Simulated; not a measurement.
# Sn2Br2S2, a composed functional: a self-consistent calculation at fixed positions

Program: an electronic-structure code (development build), plane waves with its own PAW datasets. The cell is a known structure type with other elements put in, at an estimated volume, with no exact symmetry. It was generated, and needn't be a real material.

## Input

Lengths are in Å, energies in eV and positions fractional. Keys for the starting density, mixing and convergence are left out.

```yaml
crystal:
  lattice:
    - [-0.00417799, 4.101638, 0.07659177]
    - [4.10148422, -0.00417799, 0.01296011]
    - [2.02047205, 1.88218434, -8.79551718]
  atoms:
    - { symbol: Sn, position: [0.516195, 0.984427, 0.968359] }
    - { symbol: Sn, position: [0.987371, 0.445554, 0.020192] }
    - { symbol: Br, position: [0.154089, 0.148074, 0.701211] }
    - { symbol: Br, position: [0.84555, 0.861697, 0.294804] }
    - { symbol: S, position: [0.277806, 0.312431, 0.33992] }
    - { symbol: S, position: [0.668947, 0.75291, 0.631806] }
kpoints:
  mp_grid: { grid: [5, 5, 2], shift: [0.0, 0.0, 0.0] }
magnetization:
  spin_polarized: false
scf:
  occupations: { method: cold, width: 0.0558 }
  lower_state_search: "off"
hamiltonian:
  pseudopotentials: { kind: paw }
  xc: { exchange: rpbe, correlation: lda }
basis:
  ecutwfc: 420
```

## Result

- Free energy: -19677.7615 eV per cell, -3279.6269 eV per atom (its zero depends on the PAW datasets)
- Energy extrapolated to zero smearing: -19677.7619 eV per cell
- Valence electrons: 54
- k-points at the start of the run: 26
- Spin: not polarised

Electrons near each atom are the smooth valence density's integral over a sphere (radii in Å: Sn 1.40, Br 1.40, S 1.32). The spheres may overlap, only waves up to 11 Å⁻¹ are summed, and the values aren't ionic charges.

| Atom | Electrons |
|---|---|
| Sn 1 | 12.19 |
| Sn 2 | 12.19 |
| Br 3 | 5.96 |
| Br 4 | 5.96 |
| S 5 | 5.00 |
| S 6 | 4.99 |

Long-wave Fourier components of the smooth valence density, as its integral over the cell times exp(-iG·r), in electrons:

| h k l | d, Å | Re | Im |
|---|---|---|---|
| 0 0 1 | 8.835 | 15.1 | 0.28 |
| 0 0 2 | 4.418 | 10.1 | 0.85 |
| 1 0 0 | 4.027 | 2.25 | 1.37 |
| 0 1 0 | 4.001 | 4.32 | -2.25 |
| 0 1 1 | 3.990 | -0.44 | 1.29 |
| 1 0 1 | 3.961 | 1.27 | -2.38 |
| 1 0 -1 | 3.426 | -0.38 | 5.02 |
| 0 1 -1 | 3.376 | -0.09 | -6.21 |
| 0 1 2 | 3.356 | -1.30 | 3.30 |
| 1 0 2 | 3.307 | -0.21 | -2.19 |
| 0 0 3 | 2.945 | 22.8 | 2.90 |
| 1 -1 0 | 2.903 | -5.28 | 5.59 |
| 1 1 1 | 2.896 | -5.19 | -3.63 |
| 1 1 0 | 2.778 | -19.7 | -2.83 |

This state isn't known to be the ground state.
